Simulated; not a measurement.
# Cs3Cl9Zr3, r2SCAN: a self-consistent calculation at fixed positions

Program: an electronic-structure code (development build), plane waves with its own PAW datasets. The cell is a known structure type with other elements put in, at an estimated volume. It was generated, and needn't be a real material.

## Input

Lengths are in Å, energies in eV and positions fractional. Keys for the starting density, mixing and convergence are left out.

```yaml
crystal:
  lattice:
    - [3.639022, 6.302966, 0.0]
    - [-3.639022, 6.302966, 0.0]
    - [0.0, -4.201977, 9.090736]
  atoms:
    - { symbol: Cs, position: [0.2185, 0.2185, 0.6555] }
    - { symbol: Cs, position: [0.7815, 0.7815, 0.3445] }
    - { symbol: Cl, position: [0.7154, 0.2426, 0.6734] }
    - { symbol: Cl, position: [0.7154, 0.7154, 0.6734] }
    - { symbol: Cl, position: [0.2426, 0.7154, 0.6734] }
    - { symbol: Cl, position: [0.2846, 0.7574, 0.3266] }
    - { symbol: Cl, position: [0.7574, 0.2846, 0.3266] }
    - { symbol: Cl, position: [0.2846, 0.2846, 0.3266] }
    - { symbol: Cs, position: [0.0, 0.0, 0.0] }
    - { symbol: Zr, position: [0.3836, 0.3836, 0.1508] }
    - { symbol: Zr, position: [0.6164, 0.6164, 0.8492] }
    - { symbol: Zr, position: [0.5, 0.5, 0.5] }
    - { symbol: Cl, position: [0.5, 0.5, 0.0] }
    - { symbol: Cl, position: [0.0, 0.5, 0.0] }
    - { symbol: Cl, position: [0.5, 0.0, 0.0] }
kpoints:
  mp_grid: { grid: [3, 3, 2], shift: [0.0, 0.0, 0.0] }
magnetization:
  spin_polarized: false
scf:
  occupations: { method: methfessel_paxton, width: 0.0193 }
  lower_state_search: "off"
hamiltonian:
  pseudopotentials: { kind: paw }
  xc: r2scan
basis:
  ecutwfc: 500
```

## Result

- Free energy: -39422.3432 eV per cell, -2628.1562 eV per atom (its zero depends on the PAW datasets)
- Energy extrapolated to zero smearing: -39422.3430 eV per cell
- Valence electrons: 126
- k-points at the start of the run: 8
- Spin: not polarised

Electrons near each atom are the smooth valence density's integral over a sphere (radii in Å: Cs 1.40, Cl 1.28, Zr 1.40). The spheres may overlap, only waves up to 11 Å⁻¹ are summed, and the values aren't ionic charges.

| Atom | Electrons |
|---|---|
| Cs 1 | 6.68 |
| Cs 2 | 6.68 |
| Cl 3 | 6.33 |
| Cl 4 | 6.33 |
| Cl 5 | 6.33 |
| Cl 6 | 6.33 |
| Cl 7 | 6.33 |
| Cl 8 | 6.33 |
| Cs 9 | 6.68 |
| Zr 10 | 10.22 |
| Zr 11 | 10.22 |
| Zr 12 | 10.22 |
| Cl 13 | 6.35 |
| Cl 14 | 6.35 |
| Cl 15 | 6.35 |

Long-wave Fourier components of the smooth valence density, as its integral over the cell times exp(-iG·r), in electrons:

| h k l | d, Å | Re | Im |
|---|---|---|---|
| 0 0 1 | 9.091 | 2.40 | 0.00 |
| 0 1 0 | 6.141 | -25.8 | 0.00 |
| 1 0 0 | 6.141 | -25.8 | 0.00 |
| 1 1 -1 | 6.141 | -25.8 | 0.00 |
| 0 1 -1 | 5.721 | 12.4 | 0.00 |
| 1 1 0 | 5.721 | 12.4 | 0.00 |
| 1 0 -1 | 5.721 | 12.4 | 0.00 |
| 0 1 1 | 4.628 | -7.56 | 0.00 |
| 1 0 1 | 4.628 | -7.56 | 0.00 |
| 1 1 -2 | 4.628 | -7.59 | 0.00 |
| 0 0 2 | 4.545 | 2.10 | 0.00 |
| 0 1 -2 | 4.125 | 8.35 | 0.00 |
| 1 1 1 | 4.125 | 8.33 | 0.00 |
| 1 0 -2 | 4.125 | 8.35 | 0.00 |

This state isn't known to be the ground state.
